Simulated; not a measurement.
# Pt2Mn2O4, r2SCAN +U: a self-consistent calculation at fixed positions

Program: an electronic-structure code (development build), plane waves with its own PAW datasets. The cell is a known structure type with other elements put in, then strained and with its atoms displaced. It was generated, and needn't be a real material.

## Input

Lengths are in Å, energies in eV and positions fractional. Keys for the starting density, mixing and convergence are left out.

```yaml
crystal:
  lattice:
    - [1.52167, 2.656352, -0.011585]
    - [-1.507177, 2.647984, 0.01078]
    - [-0.08526, -0.001773, 11.698767]
  atoms:
    - { symbol: Pt, position: [0.342072, 0.368583, 0.254949] }
    - { symbol: Pt, position: [0.664014, 0.684297, 0.758515] }
    - { symbol: Mn, position: [0.052383, 0.983944, 0.99947] }
    - { symbol: Mn, position: [0.001672, 0.000289, 0.494809] }
    - { symbol: O, position: [0.297441, 0.318948, 0.071094] }
    - { symbol: O, position: [0.64208, 0.709259, 0.582781] }
    - { symbol: O, position: [0.331315, 0.334352, 0.410782] }
    - { symbol: O, position: [0.662835, 0.679787, 0.916728] }
kpoints:
  mp_grid: { grid: [7, 7, 2], shift: [0.5, 0.5, 0.0] }
magnetization:
  spin_polarized: true
scf:
  occupations: { method: cold, width: 0.1162 }
hamiltonian:
  pseudopotentials: { kind: paw }
  xc: r2scan
  hubbard: { projectors: atomic, sites: [{ species: Mn, l: d, u_eff: 4.43 }] }
basis:
  ecutwfc: 500
```

## Result

- Free energy: -35151.0064 eV per cell, -4393.8758 eV per atom (its zero depends on the PAW datasets)
- Energy extrapolated to zero smearing: -35151.0054 eV per cell
- Valence electrons: 90
- k-points at the start of the run: 50
- Spin: collinear
- Total spin moment of the cell: about 7.6 μB

Electrons near each atom are the smooth valence density's integral over a sphere (radii in Å: Pt 1.40, Mn 1.40, O 0.95). The spheres may overlap, only waves up to 11 Å⁻¹ are summed, and the values aren't ionic charges. The spin moments are the program's own, from other spheres that don't overlap.

| Atom | Electrons | Spin moment, μB |
|---|---|---|
| Pt 1 | 17.12 | -0.15 |
| Pt 2 | 17.13 | -0.17 |
| Mn 3 | 15.42 | 3.37 |
| Mn 4 | 14.86 | 3.77 |
| O 5 | 5.85 | -0.07 |
| O 6 | 5.76 | -0.12 |
| O 7 | 5.90 | -0.12 |
| O 8 | 5.90 | -0.14 |

Long-wave Fourier components of the smooth valence density, as its integral over the cell times exp(-iG·r), in electrons:

| h k l | d, Å | Re | Im |
|---|---|---|---|
| 0 0 1 | 11.698 | 0.70 | -0.24 |
| 0 0 2 | 5.849 | 6.97 | 4.20 |
| 0 0 3 | 3.899 | 0.84 | -0.71 |
| 0 0 4 | 2.925 | 33.3 | -3.06 |
| 1 1 0 | 2.652 | 1.17 | -1.23 |
| 1 0 0 | 2.636 | 0.60 | -3.75 |
| 0 1 0 | 2.624 | 2.23 | 3.01 |
| 1 1 -1 | 2.587 | -23.9 | -0.05 |
| 1 1 1 | 2.586 | 21.3 | -6.52 |
| 1 0 -1 | 2.579 | 22.6 | -1.77 |
| 0 1 1 | 2.567 | -22.6 | 3.71 |
| 1 0 1 | 2.565 | -21.7 | -3.21 |
| 0 1 -1 | 2.553 | 21.5 | -1.66 |
| 1 1 -2 | 2.416 | 20.3 | -4.19 |

This state isn't known to be the ground state.
